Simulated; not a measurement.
# Ag2Cd4Ce2, PBE: a self-consistent calculation at fixed positions

Program: an electronic-structure code (development build), plane waves with its own PAW datasets. The cell is strained, with displaced atoms. It was generated, and needn't be a real material.

## Input

Lengths are in Å, energies in eV and positions fractional. Keys for the starting density, mixing and convergence are left out.

```yaml
crystal:
  lattice:
    - [-3.387814, -0.016428, 3.430504]
    - [3.382229, -0.016614, 3.424919]
    - [-0.000186, 6.745006, -0.033041]
  atoms:
    - { symbol: Ag, position: [0.019294, 0.020578, 0.987727] }
    - { symbol: Ag, position: [0.523708, 0.52179, 0.514019] }
    - { symbol: Cd, position: [0.032462, 0.518287, 0.250553] }
    - { symbol: Cd, position: [0.486143, 0.002726, 0.743936] }
    - { symbol: Cd, position: [0.991429, 0.472507, 0.71824] }
    - { symbol: Cd, position: [0.520387, 0.98301, 0.25439] }
    - { symbol: Ce, position: [0.983499, 0.974435, 0.484194] }
    - { symbol: Ce, position: [0.501931, 0.484653, 0.013641] }
kpoints:
  mp_grid: { grid: [4, 4, 3], shift: [0.5, 0.5, 0.5] }
magnetization:
  spin_polarized: false
scf:
  occupations: { method: cold, width: 0.2271 }
  lower_state_search: "off"
hamiltonian:
  pseudopotentials: { kind: paw }
  xc: pbe
basis:
  ecutwfc: 420
```

## Result

- Free energy: -61349.0524 eV per cell, -7668.6316 eV per atom (its zero depends on the PAW datasets)
- Energy extrapolated to zero smearing: -61349.0165 eV per cell
- Valence electrons: 142
- k-points at the start of the run: 24
- Spin: not polarised

Electrons near each atom are the smooth valence density's integral over a sphere (radii in Å: Ag 1.40, Cd 1.40, Ce 1.40). The spheres may overlap, only waves up to 11 Å⁻¹ are summed, and the values aren't ionic charges.

| Atom | Electrons |
|---|---|
| Ag 1 | 18.14 |
| Ag 2 | 18.23 |
| Cd 3 | 19.07 |
| Cd 4 | 18.99 |
| Cd 5 | 19.02 |
| Cd 6 | 19.07 |
| Ce 7 | 9.61 |
| Ce 8 | 9.51 |

Long-wave Fourier components of the smooth valence density, as its integral over the cell times exp(-iG·r), in electrons:

| h k l | d, Å | Re | Im |
|---|---|---|---|
| 0 0 1 | 6.745 | -4.86 | 0.69 |
| 1 0 0 | 4.821 | -0.13 | -0.44 |
| 0 1 0 | 4.813 | 0.24 | 1.19 |
| 1 0 -1 | 3.935 | 14.6 | -4.46 |
| 0 1 -1 | 3.931 | 11.9 | -5.43 |
| 1 0 1 | 3.909 | 13.4 | -5.07 |
| 0 1 1 | 3.905 | 24.6 | -4.85 |
| 1 1 0 | 3.428 | -19.7 | -4.74 |
| 1 -1 0 | 3.385 | -19.1 | 3.91 |
| 0 0 2 | 3.372 | -19.0 | -5.98 |
| 1 1 -1 | 3.068 | -5.41 | -0.91 |
| 1 1 1 | 3.044 | 13.1 | 1.37 |
| 1 -1 1 | 3.026 | 7.70 | 0.93 |
| 1 -1 -1 | 3.025 | -0.55 | -1.58 |

This state isn't known to be the ground state.
